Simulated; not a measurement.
# S8Mn4, PBE: a self-consistent calculation at fixed positions

Program: an electronic-structure code (development build), plane waves with its own PAW datasets. The cell is a slab in vacuum. It was generated, and needn't be a real material.

## Input

Lengths are in Å, energies in eV and positions fractional. Keys for the starting density, mixing and convergence are left out.

```yaml
crystal:
  lattice:
    - [8.476002, 0.0, 0.0]
    - [4.190413, 7.298208, 0.0]
    - [0.0, 0.0, 14.816527]
  atoms:
    - { symbol: S, position: [0.072285, 0.122734, 0.189956] }
    - { symbol: S, position: [0.613824, 0.268603, 0.207559] }
    - { symbol: S, position: [0.508745, 0.99254, 0.071973] }
    - { symbol: S, position: [0.813576, 0.600514, 0.221275] }
    - { symbol: S, position: [0.551489, 0.558456, 0.022574] }
    - { symbol: S, position: [0.086886, 0.369656, 0.022199] }
    - { symbol: S, position: [0.149858, 0.679117, 0.177721] }
    - { symbol: S, position: [0.87313, 0.065757, 0.024404] }
    - { symbol: Mn, position: [0.817537, 0.850513, 0.114884] }
    - { symbol: Mn, position: [0.368816, 0.822047, 0.12001] }
    - { symbol: Mn, position: [0.840166, 0.327838, 0.135126] }
    - { symbol: Mn, position: [0.330143, 0.340048, 0.115628] }
kpoints:
  mp_grid: { grid: [3, 3, 1], shift: [0.0, 0.0, 0.0] }
magnetization:
  spin_polarized: false
scf:
  occupations: { method: fermi_dirac }
  lower_state_search: "off"
hamiltonian:
  pseudopotentials: { kind: paw }
  xc: pbe
basis:
  ecutwfc: 420
```

## Result

- Free energy: -22801.4836 eV per cell, -1900.1236 eV per atom (its zero depends on the PAW datasets)
- Energy extrapolated to zero smearing: -22800.9365 eV per cell
- Valence electrons: 108
- k-points at the start of the run: 5
- Spin: not polarised

Electrons near each atom are the smooth valence density's integral over a sphere (radii in Å: S 1.32, Mn 1.40). The spheres may overlap, only waves up to 11 Å⁻¹ are summed, and the values aren't ionic charges.

| Atom | Electrons |
|---|---|
| S 1 | 5.23 |
| S 2 | 5.01 |
| S 3 | 5.17 |
| S 4 | 4.97 |
| S 5 | 4.96 |
| S 6 | 4.98 |
| S 7 | 5.01 |
| S 8 | 4.97 |
| Mn 9 | 13.96 |
| Mn 10 | 13.91 |
| Mn 11 | 14.44 |
| Mn 12 | 13.91 |

Long-wave Fourier components of the smooth valence density, as its integral over the cell times exp(-iG·r), in electrons:

| h k l | d, Å | Re | Im |
|---|---|---|---|
| 0 0 1 | 14.816 | 72.1 | -67.4 |
| 0 0 2 | 7.408 | 4.38 | -75.8 |
| 1 0 0 | 7.351 | 0.89 | 6.79 |
| 1 1 0 | 7.309 | 0.67 | -2.92 |
| 0 1 0 | 7.298 | -1.59 | -5.08 |
| 1 0 1 | 6.585 | 2.94 | 0.69 |
| 1 0 -1 | 6.585 | -6.53 | 4.53 |
| 1 1 1 | 6.555 | -2.62 | -2.38 |
| 1 1 -1 | 6.555 | 0.92 | -0.14 |
| 0 1 1 | 6.547 | -1.34 | -1.33 |
| 0 1 -1 | 6.547 | 3.71 | -4.86 |
| 1 0 2 | 5.218 | -3.51 | -0.58 |
| 1 0 -2 | 5.218 | -6.52 | -4.08 |
| 1 1 2 | 5.203 | -3.77 | 2.17 |

This state isn't known to be the ground state.
